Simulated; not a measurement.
# Ir2Ga2, PBE: a self-consistent calculation at fixed positions

Program: an electronic-structure code (development build), plane waves with its own PAW datasets. The cell is strained, with displaced atoms. It was generated, and needn't be a real material.

## Input

Lengths are in Å, energies in eV and positions fractional. Keys for the starting density, mixing and convergence are left out.

```yaml
crystal:
  lattice:
    - [6.029724, 0.000925, 0.026655]
    - [0.000463, 3.011455, -0.032144]
    - [0.013327, -0.032144, 3.042405]
  atoms:
    - { symbol: Ir, position: [0.251559, 0.442898, 0.445332], spin: 1, spin_axis: [1.0, 0.0, 0.0] }
    - { symbol: Ir, position: [0.765626, 0.645247, 0.583163], spin: 1, spin_axis: [1.0, 0.0, 0.0] }
    - { symbol: Ga, position: [0.97964, 0.862734, 0.129965] }
    - { symbol: Ga, position: [0.53, 0.955477, 0.928282] }
kpoints:
  mp_grid: { grid: [3, 6, 6], shift: [0.0, 0.0, 0.5] }
magnetization:
  noncollinear: true
  spin_orbit: false
  spin_spiral: { q: [0.0, 0.0, 0.0] }
scf:
  occupations: { method: fermi_dirac }
hamiltonian:
  pseudopotentials: { kind: paw }
  xc: pbe
basis:
  ecutwfc: 420
```

## Result

- Free energy: -31432.3155 eV per cell, -7858.0789 eV per atom (its zero depends on the PAW datasets)
- Energy extrapolated to zero smearing: -31432.2958 eV per cell
- Valence electrons: 60
- k-points at the start of the run: 54
- Spin: spinor wavefunctions, with every site's spin moment under 0.01 μB

Electrons near each atom are the smooth valence density's integral over a sphere (radii in Å: Ir 1.40, Ga 1.40). The spheres may overlap, only waves up to 11 Å⁻¹ are summed, and the values aren't ionic charges.

| Atom | Electrons |
|---|---|
| Ir 1 | 16.07 |
| Ir 2 | 17.06 |
| Ga 3 | 13.73 |
| Ga 4 | 13.23 |

Long-wave Fourier components of the smooth valence density, as its integral over the cell times exp(-iG·r), in electrons:

| h k l | d, Å | Re | Im |
|---|---|---|---|
| 1 0 0 | 6.029 | 1.43 | 3.59 |
| 0 0 1 | 3.042 | -3.84 | -1.01 |
| 2 0 0 | 3.015 | -2.64 | 1.11 |
| 0 1 0 | 3.011 | -0.81 | 14.0 |
| 1 0 1 | 2.725 | -9.98 | -6.59 |
| 1 0 -1 | 2.706 | 5.01 | 12.2 |
| 1 1 0 | 2.694 | -14.5 | 10.0 |
| 1 -1 0 | 2.693 | 8.51 | 0.34 |
| 0 1 -1 | 2.163 | 19.0 | 3.60 |
| 2 0 1 | 2.151 | 24.4 | -5.54 |
| 2 0 -1 | 2.132 | 20.2 | 0.86 |
| 2 1 0 | 2.131 | 19.1 | 2.20 |
| 2 -1 0 | 2.130 | 22.4 | -6.71 |
| 0 1 1 | 2.118 | 18.2 | 2.98 |

This state isn't known to be the ground state.
